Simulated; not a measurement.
# Ba2Mn3O4Cl2, PBEsol: a self-consistent calculation at fixed positions

Program: an electronic-structure code (development build), plane waves with its own PAW datasets. The cell is a known structure type with other elements put in, at an estimated volume. It was generated, and needn't be a real material.

## Input

Lengths are in Å, energies in eV and positions fractional. Keys for the starting density, mixing and convergence are left out.

```yaml
crystal:
  lattice:
    - [0.0, 5.53119218, 0.0]
    - [5.53119218, 0.0, 0.0]
    - [2.76559609, 2.76559609, -6.92175972]
  atoms:
    - { symbol: Ba, position: [0.36, 0.36, 0.28] }
    - { symbol: Ba, position: [0.64, 0.64, 0.72] }
    - { symbol: Mn, position: [0.5, 0.0, 0.0] }
    - { symbol: Mn, position: [0.0, 0.5, 0.0] }
    - { symbol: Mn, position: [0.0, 0.0, 0.0] }
    - { symbol: O, position: [0.25, 0.25, 0.0] }
    - { symbol: O, position: [0.25, 0.75, 0.0] }
    - { symbol: O, position: [0.75, 0.75, 0.0] }
    - { symbol: O, position: [0.75, 0.25, 0.0] }
    - { symbol: Cl, position: [0.75, 0.25, 0.5] }
    - { symbol: Cl, position: [0.25, 0.75, 0.5] }
kpoints:
  mp_grid: { grid: [4, 4, 3], shift: [0.0, 0.0, 0.0] }
magnetization:
  spin_polarized: false
scf:
  occupations: { method: gaussian, width: 0.0236 }
  lower_state_search: "off"
hamiltonian:
  pseudopotentials: { kind: paw }
  xc: pbesol
basis:
  ecutwfc: 420
```

## Result

- Free energy: -27702.6972 eV per cell, -2518.4270 eV per atom (its zero depends on the PAW datasets)
- Energy extrapolated to zero smearing: -27702.6923 eV per cell
- Valence electrons: 103
- k-points at the start of the run: 17
- Spin: not polarised

Electrons near each atom are the smooth valence density's integral over a sphere (radii in Å: Ba 1.40, Mn 1.40, O 0.95, Cl 1.28). The spheres may overlap, only waves up to 11 Å⁻¹ are summed, and the values aren't ionic charges.

| Atom | Electrons |
|---|---|
| Ba 1 | 7.37 |
| Ba 2 | 7.37 |
| Mn 3 | 15.03 |
| Mn 4 | 15.03 |
| Mn 5 | 15.03 |
| O 6 | 5.68 |
| O 7 | 5.68 |
| O 8 | 5.68 |
| O 9 | 5.68 |
| Cl 10 | 6.21 |
| Cl 11 | 6.21 |

Long-wave Fourier components of the smooth valence density, as its integral over the cell times exp(-iG·r), in electrons:

| h k l | d, Å | Re | Im |
|---|---|---|---|
| 0 0 1 | 6.922 | 48.8 | 0.00 |
| 0 1 0 | 5.136 | 4.54 | 0.00 |
| 0 1 1 | 5.136 | 4.54 | 0.00 |
| 1 0 0 | 5.136 | 4.54 | 0.00 |
| 1 0 1 | 5.136 | 4.54 | 0.00 |
| 1 1 1 | 3.911 | -11.3 | 0.00 |
| 1 -1 0 | 3.911 | -11.3 | 0.00 |
| 0 1 2 | 3.543 | 19.1 | 0.00 |
| 0 1 -1 | 3.543 | 19.1 | 0.00 |
| 1 0 2 | 3.543 | 19.1 | 0.00 |
| 1 0 -1 | 3.543 | 19.1 | 0.00 |
| 0 0 2 | 3.461 | 52.8 | 0.00 |
| 1 1 0 | 3.405 | -4.35 | 0.00 |
| 1 1 2 | 3.405 | -4.35 | 0.00 |

This state isn't known to be the ground state.
